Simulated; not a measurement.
# Br4Cu4Se4Hg4, PBE: a self-consistent calculation at fixed positions

Program: an electronic-structure code (development build), plane waves with its own PAW datasets. The cell is strained, with displaced atoms. It was generated, and needn't be a real material.

## Input

Lengths are in Å, energies in eV and positions fractional. Keys for the starting density, mixing and convergence are left out.

```yaml
crystal:
  lattice:
    - [10.367911, -0.009326, 0.094597]
    - [-0.003942, 4.277943, 0.039223]
    - [0.085833, 0.084195, 9.246592]
  atoms:
    - { symbol: Br, position: [0.231935, 0.058563, 0.456477] }
    - { symbol: Br, position: [0.758002, 0.027176, 0.526869] }
    - { symbol: Cu, position: [0.099429, 0.979147, 0.215547] }
    - { symbol: Cu, position: [0.408968, 3.4e-05, 0.218818] }
    - { symbol: Cu, position: [0.592971, 0.022505, 0.755636] }
    - { symbol: Cu, position: [0.926903, 0.979874, 0.793682] }
    - { symbol: Br, position: [0.236289, 0.019302, 0.033247] }
    - { symbol: Br, position: [0.726082, 0.00321, 0.995925] }
    - { symbol: Se, position: [0.031534, 0.460922, 0.769723] }
    - { symbol: Se, position: [0.495691, 0.507532, 0.764026] }
    - { symbol: Se, position: [0.500764, 0.485774, 0.261488] }
    - { symbol: Se, position: [0.971876, 0.518867, 0.222099] }
    - { symbol: Hg, position: [0.236313, 0.585484, 0.785449] }
    - { symbol: Hg, position: [0.774879, 0.554046, 0.231941] }
    - { symbol: Hg, position: [0.99801, 0.523314, 0.502891] }
    - { symbol: Hg, position: [0.515616, 0.442672, 0.46552] }
kpoints:
  mp_grid: { grid: [2, 4, 2], shift: [0.5, 0.5, 0.5] }
magnetization:
  spin_polarized: false
scf:
  occupations: { method: fermi_dirac }
  lower_state_search: "off"
hamiltonian:
  pseudopotentials: { kind: paw }
  xc: pbe
basis:
  ecutwfc: 420
```

## Result

- Free energy: -114759.7970 eV per cell, -7172.4873 eV per atom (its zero depends on the PAW datasets)
- Energy extrapolated to zero smearing: -114759.7957 eV per cell
- Valence electrons: 248
- k-points at the start of the run: 8
- Spin: not polarised

Electrons near each atom are the smooth valence density's integral over a sphere (radii in Å: Br 1.40, Cu 1.40, Se 1.40, Hg 1.40). The spheres may overlap, only waves up to 11 Å⁻¹ are summed, and the values aren't ionic charges.

| Atom | Electrons |
|---|---|
| Br 1 | 6.05 |
| Br 2 | 6.03 |
| Cu 3 | 18.64 |
| Cu 4 | 18.47 |
| Cu 5 | 18.43 |
| Cu 6 | 18.30 |
| Br 7 | 6.23 |
| Br 8 | 6.04 |
| Se 9 | 15.46 |
| Se 10 | 15.03 |
| Se 11 | 16.39 |
| Se 12 | 15.72 |
| Hg 13 | 18.73 |
| Hg 14 | 18.91 |
| Hg 15 | 18.54 |
| Hg 16 | 19.25 |

Long-wave Fourier components of the smooth valence density, as its integral over the cell times exp(-iG·r), in electrons:

| h k l | d, Å | Re | Im |
|---|---|---|---|
| 1 0 0 | 10.367 | 5.37 | -1.16 |
| 0 0 1 | 9.244 | -12.8 | -5.67 |
| 1 0 1 | 6.963 | 7.09 | -1.73 |
| 1 0 -1 | 6.837 | 6.65 | -9.20 |
| 2 0 0 | 5.183 | 63.3 | -6.40 |
| 0 0 2 | 4.622 | -95.0 | 8.11 |
| 2 0 1 | 4.557 | -9.83 | 5.99 |
| 2 0 -1 | 4.486 | -43.9 | 1.51 |
| 0 1 0 | 4.277 | -26.1 | 6.61 |
| 1 0 2 | 4.251 | 2.23 | -2.31 |
| 1 0 -2 | 4.193 | 0.66 | 9.69 |
| 1 -1 0 | 3.957 | -5.23 | -17.2 |
| 1 1 0 | 3.951 | 0.22 | 8.93 |
| 0 1 1 | 3.909 | 32.9 | 10.8 |

This state isn't known to be the ground state.
